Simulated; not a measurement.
# PbAuYb, PBE: a self-consistent calculation at fixed positions

Program: an electronic-structure code (development build), plane waves with its own PAW datasets. The cell is a known structure type with other elements put in, then strained and with its atoms displaced. It was generated, and needn't be a real material.

## Input

Lengths are in Å, energies in eV and positions fractional. Keys for the starting density, mixing and convergence are left out.

```yaml
crystal:
  lattice:
    - [-0.010557, 3.234478, 3.295047]
    - [3.279903, 0.030467, 3.254023]
    - [3.342987, 3.256537, -0.032616]
  atoms:
    - { symbol: Pb, position: [0.999558, 0.995324, 0.991907] }
    - { symbol: Au, position: [0.236615, 0.253342, 0.250494] }
    - { symbol: Yb, position: [0.507527, 0.509615, 0.495635] }
kpoints:
  mp_grid: { grid: [5, 5, 5], shift: [0.0, 0.5, 0.5] }
magnetization:
  spin_polarized: true
scf:
  occupations: { method: methfessel_paxton, width: 0.2326 }
hamiltonian:
  pseudopotentials: { kind: paw }
  xc: pbe
basis:
  ecutwfc: 420
```

## Result

- Free energy: -38851.8964 eV per cell, -12950.6321 eV per atom (its zero depends on the PAW datasets)
- Energy extrapolated to zero smearing: -38851.9081 eV per cell
- Valence electrons: 57
- k-points at the start of the run: 63
- Spin: collinear
- Total spin moment of the cell: about 0.4 μB

Electrons near each atom are the smooth valence density's integral over a sphere (radii in Å: Pb 1.40, Au 1.40, Yb 1.40). The spheres may overlap, only waves up to 11 Å⁻¹ are summed, and the values aren't ionic charges. The spin moments are the program's own, from other spheres that don't overlap.

| Atom | Electrons | Spin moment, μB |
|---|---|---|
| Pb 1 | 12.23 | 0.01 |
| Au 2 | 18.11 | 0.01 |
| Yb 3 | 22.16 | 0.33 |

Long-wave Fourier components of the smooth valence density, as its integral over the cell times exp(-iG·r), in electrons:

| h k l | d, Å | Re | Im |
|---|---|---|---|
| 0 0 1 | 3.830 | -9.33 | -14.0 |
| 1 0 0 | 3.796 | -8.06 | -13.0 |
| 1 1 1 | 3.781 | -10.1 | 16.1 |
| 0 1 0 | 3.735 | -9.50 | -12.4 |
| 0 1 1 | 3.316 | 12.9 | 0.39 |
| 1 1 0 | 3.290 | 12.8 | -2.40 |
| 1 0 1 | 3.230 | 12.8 | -0.91 |
| 1 0 -1 | 2.362 | 28.3 | -0.51 |
| 1 1 2 | 2.333 | 28.0 | 0.50 |
| 1 2 1 | 2.310 | 27.6 | -0.97 |
| 2 1 1 | 2.308 | 27.5 | -0.02 |
| 0 1 -1 | 2.302 | 27.5 | -1.46 |
| 1 -1 0 | 2.295 | 27.5 | 0.94 |
| 0 1 2 | 2.014 | -7.56 | 7.64 |

This state isn't known to be the ground state.
